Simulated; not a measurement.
# Pd5Sr, r2SCAN: a self-consistent calculation at fixed positions

Program: an electronic-structure code (development build), plane waves with its own PAW datasets. The cell is a known structure type with other elements put in, at an estimated volume. It was generated, and needn't be a real material.

## Input

Lengths are in Å, energies in eV and positions fractional. Keys for the starting density, mixing and convergence are left out.

```yaml
crystal:
  lattice:
    - [2.688512, 4.656635, 0.0]
    - [-2.688512, 4.656635, 0.0]
    - [0.0, 0.0, 4.180129]
  atoms:
    - { symbol: Pd, position: [0.3333, 0.3334, 0.0] }
    - { symbol: Pd, position: [0.6666, 0.6667, 0.0] }
    - { symbol: Sr, position: [0.0, 0.0, 0.0] }
    - { symbol: Pd, position: [0.5, 0.5, 0.5] }
    - { symbol: Pd, position: [0.5, 0.0, 0.5] }
    - { symbol: Pd, position: [0.0, 0.5, 0.5] }
kpoints:
  mp_grid: { grid: [4, 4, 4], shift: [0.0, 0.0, 0.0] }
magnetization:
  spin_polarized: false
scf:
  occupations: { method: fermi_dirac }
  lower_state_search: "off"
hamiltonian:
  pseudopotentials: { kind: paw }
  xc: r2scan
basis:
  ecutwfc: 500
```

## Result

- Free energy: -38485.9624 eV per cell, -6414.3271 eV per atom (its zero depends on the PAW datasets)
- Energy extrapolated to zero smearing: -38485.8972 eV per cell
- Valence electrons: 100
- k-points at the start of the run: 21
- Spin: not polarised

Electrons near each atom are the smooth valence density's integral over a sphere (radii in Å: Pd 1.40, Sr 1.40). The spheres may overlap, only waves up to 11 Å⁻¹ are summed, and the values aren't ionic charges.

| Atom | Electrons |
|---|---|
| Pd 1 | 17.52 |
| Pd 2 | 17.52 |
| Sr 3 | 8.11 |
| Pd 4 | 17.51 |
| Pd 5 | 17.51 |
| Pd 6 | 17.51 |

Long-wave Fourier components of the smooth valence density, as its integral over the cell times exp(-iG·r), in electrons:

| h k l | d, Å | Re | Im |
|---|---|---|---|
| 0 1 0 | 4.657 | -22.9 | 0.00 |
| 1 0 0 | 4.657 | -22.9 | 0.00 |
| 1 1 0 | 4.657 | -22.9 | 0.00 |
| 0 0 1 | 4.180 | -7.81 | 0.00 |
| 0 1 1 | 3.111 | 4.80 | 0.00 |
| 0 1 -1 | 3.111 | 4.80 | 0.00 |
| 1 0 1 | 3.111 | 4.80 | 0.00 |
| 1 0 -1 | 3.111 | 4.80 | 0.00 |
| 1 1 1 | 3.111 | 4.80 | 0.00 |
| 1 1 -1 | 3.111 | 4.80 | 0.00 |
| 1 -1 0 | 2.688 | 14.4 | 0.01 |
| 1 2 0 | 2.688 | 14.4 | -0.01 |
| 2 1 0 | 2.688 | 14.4 | 0.01 |
| 0 2 0 | 2.328 | 21.3 | 0.01 |

This state isn't known to be the ground state.
